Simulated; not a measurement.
# Pd4Sb4Cu4, LDA: a self-consistent calculation at fixed positions

Program: an electronic-structure code (development build), plane waves with its own PAW datasets. The cell is a known structure type with other elements put in, at an estimated volume. It was generated, and needn't be a real material.

## Input

Lengths are in Å, energies in eV and positions fractional. Keys for the starting density, mixing and convergence are left out.

```yaml
crystal:
  lattice:
    - [5.957821, 0.0, 0.0]
    - [0.0, 5.957821, 0.0]
    - [0.0, 0.0, 5.957821]
  atoms:
    - { symbol: Pd, position: [0.99802, 0.99802, 0.99802] }
    - { symbol: Pd, position: [0.50198, 0.00198, 0.49802] }
    - { symbol: Pd, position: [0.49802, 0.50198, 0.00198] }
    - { symbol: Pd, position: [0.00198, 0.49802, 0.50198] }
    - { symbol: Sb, position: [0.62709, 0.62709, 0.62709] }
    - { symbol: Sb, position: [0.87291, 0.37291, 0.12709] }
    - { symbol: Sb, position: [0.12709, 0.87291, 0.37291] }
    - { symbol: Sb, position: [0.37291, 0.12709, 0.87291] }
    - { symbol: Cu, position: [0.37278, 0.37278, 0.37278] }
    - { symbol: Cu, position: [0.12722, 0.62722, 0.87278] }
    - { symbol: Cu, position: [0.87278, 0.12722, 0.62722] }
    - { symbol: Cu, position: [0.62722, 0.87278, 0.12722] }
kpoints:
  mp_grid: { grid: [3, 3, 3], shift: [0.5, 0.5, 0.5] }
magnetization:
  spin_polarized: false
scf:
  occupations: { method: gaussian, width: 0.1716 }
  lower_state_search: "off"
hamiltonian:
  pseudopotentials: { kind: paw }
  xc: lda
basis:
  ecutwfc: 420
```

## Result

- Free energy: -78941.9724 eV per cell, -6578.4977 eV per atom (its zero depends on the PAW datasets)
- Energy extrapolated to zero smearing: -78941.9353 eV per cell
- Valence electrons: 208
- k-points at the start of the run: 4
- Spin: not polarised

Electrons near each atom are the smooth valence density's integral over a sphere (radii in Å: Pd 1.40, Sb 1.40, Cu 1.40). The spheres may overlap, only waves up to 11 Å⁻¹ are summed, and the values aren't ionic charges.

| Atom | Electrons |
|---|---|
| Pd 1 | 17.78 |
| Pd 2 | 17.78 |
| Pd 3 | 17.78 |
| Pd 4 | 17.78 |
| Sb 5 | 13.27 |
| Sb 6 | 13.27 |
| Sb 7 | 13.27 |
| Sb 8 | 13.27 |
| Cu 9 | 18.63 |
| Cu 10 | 18.63 |
| Cu 11 | 18.63 |
| Cu 12 | 18.63 |

Long-wave Fourier components of the smooth valence density, as its integral over the cell times exp(-iG·r), in electrons:

| h k l | d, Å | Re | Im |
|---|---|---|---|
| 0 1 1 | 4.213 | 0.00 | 11.3 |
| 0 1 -1 | 4.213 | 0.00 | 11.3 |
| 1 0 1 | 4.213 | 0.00 | 11.3 |
| 1 0 -1 | 4.213 | 0.00 | -11.3 |
| 1 1 0 | 4.213 | 0.00 | 11.3 |
| 1 -1 0 | 4.213 | 0.00 | 11.3 |
| 1 1 1 | 3.440 | 17.1 | 8.26 |
| 1 1 -1 | 3.440 | 17.1 | -8.26 |
| 1 -1 1 | 3.440 | 17.1 | -8.26 |
| 1 -1 -1 | 3.440 | 17.1 | 8.26 |
| 0 0 2 | 2.979 | 43.9 | 0.00 |
| 0 2 0 | 2.979 | 43.9 | 0.00 |
| 2 0 0 | 2.979 | 43.9 | 0.00 |
| 0 1 2 | 2.664 | 0.00 | -15.2 |

This state isn't known to be the ground state.
